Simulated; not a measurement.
# CdSm, r2SCAN +U with spin-orbit coupling: a self-consistent calculation at fixed positions

Program: an electronic-structure code (development build), plane waves with its own PAW datasets. The cell is a known structure type with other elements put in, at an estimated volume. It was generated, and needn't be a real material.

## Input

Lengths are in Å, energies in eV and positions fractional. Keys for the starting density, mixing and convergence are left out.

```yaml
crystal:
  lattice:
    - [3.792378, 0.0, 0.0]
    - [0.0, 3.792378, 0.0]
    - [0.0, 0.0, 3.792378]
  atoms:
    - { symbol: Cd, position: [0.0, 0.0, 0.0] }
    - { symbol: Sm, position: [0.5, 0.5, 0.5] }
kpoints:
  mp_grid: { grid: [5, 5, 5], shift: [0.0, 0.0, 0.0] }
magnetization:
  noncollinear: true
  spin_orbit: true
scf:
  occupations: { method: fermi_dirac }
hamiltonian:
  pseudopotentials: { kind: paw_fr }
  xc: r2scan
  hubbard:
    projectors: all-electron-ortho-atomic
    sites: [{ species: Cd, l: d, u_eff: 7.94 }]
basis:
  ecutwfc: 500
```

## Result

- Free energy: -16496.5889 eV per cell, -8248.2944 eV per atom (its zero depends on the PAW datasets)
- Energy extrapolated to zero smearing: -16496.4990 eV per cell
- Valence electrons: 36
- k-points at the start of the run: 63 (the crystal's symmetry wasn't imposed)
- Spin: spinor wavefunctions, with every site's spin moment under 0.01 μB

Electrons near each atom are the smooth valence density's integral over a sphere (radii in Å: Cd 1.40, Sm 1.40). The spheres may overlap, only waves up to 11 Å⁻¹ are summed, and the values aren't ionic charges.

| Atom | Electrons |
|---|---|
| Cd 1 | 18.87 |
| Sm 2 | 13.68 |

Eigenvalues of the Hubbard occupation matrices (spin and orbital together):

- Cd 1 4d: 0.99 0.99 0.99 0.99 0.99 0.99 1.00 1.00 1.00 1.00

Long-wave Fourier components of the smooth valence density, as its integral over the cell times exp(-iG·r), in electrons:

| h k l | d, Å | Re | Im |
|---|---|---|---|
| 0 0 1 | 3.792 | 4.96 | 0.00 |
| 0 1 0 | 3.792 | 4.96 | 0.00 |
| 1 0 0 | 3.792 | 4.96 | 0.00 |
| 0 1 1 | 2.682 | 20.1 | 0.00 |
| 0 1 -1 | 2.682 | 20.1 | 0.00 |
| 1 0 1 | 2.682 | 20.1 | 0.00 |
| 1 0 -1 | 2.682 | 20.1 | 0.00 |
| 1 1 0 | 2.682 | 20.1 | 0.00 |
| 1 -1 0 | 2.682 | 20.1 | 0.00 |
| 1 1 1 | 2.189 | 4.12 | 0.00 |
| 1 1 -1 | 2.189 | 4.12 | 0.00 |
| 1 -1 1 | 2.189 | 4.12 | 0.00 |
| 1 -1 -1 | 2.189 | 4.09 | 0.00 |
| 0 0 2 | 1.896 | 13.3 | 0.00 |

A later search on this cell and these settings reached a state 2456 meV per atom lower, so the state above isn't the ground state. An open f shell has many self-consistent states, and a run often ends in a higher one.
